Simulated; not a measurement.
# Hg4Br4Ru4S4, a composed functional: a self-consistent calculation at fixed positions

Program: an electronic-structure code (development build), plane waves with its own PAW datasets. The cell is a known structure type with other elements put in, then strained and with its atoms displaced. It was generated, and needn't be a real material.

## Input

Lengths are in Å, energies in eV and positions fractional. Keys for the starting density, mixing and convergence are left out.

```yaml
crystal:
  lattice:
    - [9.106365, 0.123128, 0.06413]
    - [0.059484, 4.324501, 0.036188]
    - [0.062655, 0.073184, 8.918962]
  atoms:
    - { symbol: Hg, position: [0.241, 0.548937, 0.775148] }
    - { symbol: Hg, position: [0.741862, 0.520761, 0.245244] }
    - { symbol: Br, position: [0.24026, 0.955229, 0.992319] }
    - { symbol: Br, position: [0.729092, 0.011287, 0.024176] }
    - { symbol: Br, position: [0.231146, 0.953461, 0.475754] }
    - { symbol: Br, position: [0.773649, 0.007853, 0.519353] }
    - { symbol: Ru, position: [0.069244, 0.998121, 0.214254] }
    - { symbol: Ru, position: [0.43466, 0.002703, 0.203576] }
    - { symbol: Ru, position: [0.601258, 0.039585, 0.804729] }
    - { symbol: Ru, position: [0.894851, 0.023079, 0.776461] }
    - { symbol: S, position: [0.015627, 0.489447, 0.736458] }
    - { symbol: S, position: [0.511296, 0.436819, 0.755456] }
    - { symbol: S, position: [0.51544, 0.457478, 0.269334] }
    - { symbol: S, position: [0.981524, 0.521096, 0.230912] }
    - { symbol: Hg, position: [0.015429, 0.510063, 0.509125] }
    - { symbol: Hg, position: [0.497145, 0.502475, 0.517543] }
kpoints:
  mp_grid: { grid: [2, 4, 2], shift: [0.0, 0.0, 0.5] }
magnetization:
  spin_polarized: false
scf:
  occupations: { method: methfessel_paxton, width: 0.0683 }
  lower_state_search: "off"
hamiltonian:
  pseudopotentials: { kind: paw }
  xc: { exchange: { b88: 0.1, rpbe: 0.9 }, correlation: pbesol }
total_charge: -1
basis:
  ecutwfc: 420
```

## Result

- Free energy: -93763.4439 eV per cell, -5860.2152 eV per atom (its zero depends on the PAW datasets)
- Energy extrapolated to zero smearing: -93763.4439 eV per cell
- Valence electrons: 197
- k-points at the start of the run: 8
- Spin: not polarised

Electrons near each atom are the smooth valence density's integral over a sphere (radii in Å: Hg 1.40, Br 1.40, Ru 1.40, S 1.32). The spheres may overlap, only waves up to 11 Å⁻¹ are summed, and the values aren't ionic charges.

| Atom | Electrons |
|---|---|
| Hg 1 | 18.97 |
| Hg 2 | 19.14 |
| Br 3 | 6.21 |
| Br 4 | 6.33 |
| Br 5 | 6.14 |
| Br 6 | 6.17 |
| Ru 7 | 15.16 |
| Ru 8 | 15.07 |
| Ru 9 | 15.67 |
| Ru 10 | 15.07 |
| S 11 | 6.30 |
| S 12 | 6.33 |
| S 13 | 6.13 |
| S 14 | 5.85 |
| Hg 15 | 19.04 |
| Hg 16 | 19.03 |

Long-wave Fourier components of the smooth valence density, as its integral over the cell times exp(-iG·r), in electrons:

| h k l | d, Å | Re | Im |
|---|---|---|---|
| 1 0 0 | 9.103 | 0.85 | 4.63 |
| 0 0 1 | 8.917 | -18.9 | 2.05 |
| 1 0 1 | 6.414 | 4.29 | 2.35 |
| 1 0 -1 | 6.327 | -12.4 | -0.25 |
| 2 0 0 | 4.552 | 21.5 | -8.91 |
| 0 0 2 | 4.459 | -41.2 | -2.72 |
| 0 1 0 | 4.323 | -10.3 | 2.65 |
| 2 0 1 | 4.077 | -27.2 | -6.88 |
| 2 0 -1 | 4.032 | -27.1 | 4.76 |
| 1 0 2 | 4.026 | -3.55 | -9.52 |
| 1 0 -2 | 3.983 | 1.45 | -4.77 |
| 1 1 0 | 3.947 | 8.83 | 10.2 |
| 0 1 1 | 3.915 | 42.0 | -4.46 |
| 0 1 -1 | 3.865 | 35.5 | 1.01 |

This state isn't known to be the ground state.
